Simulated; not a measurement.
# In2Tm4, r2SCAN: a self-consistent calculation at fixed positions

Program: an electronic-structure code (development build), plane waves with its own PAW datasets. The cell is strained, with displaced atoms. It was generated, and needn't be a real material.

## Input

Lengths are in Å, energies in eV and positions fractional. Keys for the starting density, mixing and convergence are left out.

```yaml
crystal:
  lattice:
    - [5.306255, -0.196822, -0.129262]
    - [-2.823581, 4.80949, 0.167463]
    - [-0.162276, 0.149068, 6.638569]
  atoms:
    - { symbol: In, position: [0.346099, 0.695883, 0.286106] }
    - { symbol: In, position: [0.64299, 0.375648, 0.75402] }
    - { symbol: Tm, position: [0.332096, 0.690038, 0.745598] }
    - { symbol: Tm, position: [0.670948, 0.366144, 0.269291] }
    - { symbol: Tm, position: [0.063562, 0.058155, 0.99831] }
    - { symbol: Tm, position: [0.024163, 0.032058, 0.516896] }
kpoints:
  mp_grid: { grid: [4, 4, 3], shift: [0.0, 0.5, 0.5] }
magnetization:
  spin_polarized: false
scf:
  occupations: { method: fermi_dirac, width: 0.0183 }
  lower_state_search: standard
hamiltonian:
  pseudopotentials: { kind: paw }
  xc: r2scan
basis:
  ecutwfc: 500
```

## Result

- Free energy: -62913.3481 eV per cell, -10485.5580 eV per atom (its zero depends on the PAW datasets)
- Energy extrapolated to zero smearing: -62913.3117 eV per cell
- Valence electrons: 118
- k-points at the start of the run: 24
- Spin: not polarised

Electrons near each atom are the smooth valence density's integral over a sphere (radii in Å: In 1.40, Tm 1.40). The spheres may overlap, only waves up to 11 Å⁻¹ are summed, and the values aren't ionic charges.

| Atom | Electrons |
|---|---|
| In 1 | 11.60 |
| In 2 | 11.64 |
| Tm 3 | 20.90 |
| Tm 4 | 20.88 |
| Tm 5 | 20.89 |
| Tm 6 | 20.89 |

Long-wave Fourier components of the smooth valence density, as its integral over the cell times exp(-iG·r), in electrons:

| h k l | d, Å | Re | Im |
|---|---|---|---|
| 0 0 1 | 6.628 | -5.30 | 2.88 |
| 1 -1 0 | 4.759 | 12.7 | -4.75 |
| 0 1 0 | 4.698 | 6.14 | -4.72 |
| 1 0 0 | 4.476 | 5.79 | -10.5 |
| 1 -1 -1 | 3.986 | 16.6 | -2.99 |
| 0 1 1 | 3.911 | -13.0 | -0.10 |
| 0 1 -1 | 3.760 | 15.7 | -7.45 |
| 1 -1 1 | 3.755 | -11.8 | -0.61 |
| 1 0 -1 | 3.743 | -15.5 | -4.83 |
| 1 0 1 | 3.676 | 17.8 | -2.73 |
| 0 0 2 | 3.314 | -15.6 | 3.96 |
| 1 -1 -2 | 2.803 | 46.7 | 9.59 |
| 1 -2 0 | 2.784 | 69.5 | 25.2 |
| 0 1 2 | 2.763 | 50.9 | -18.5 |

This state isn't known to be the ground state.
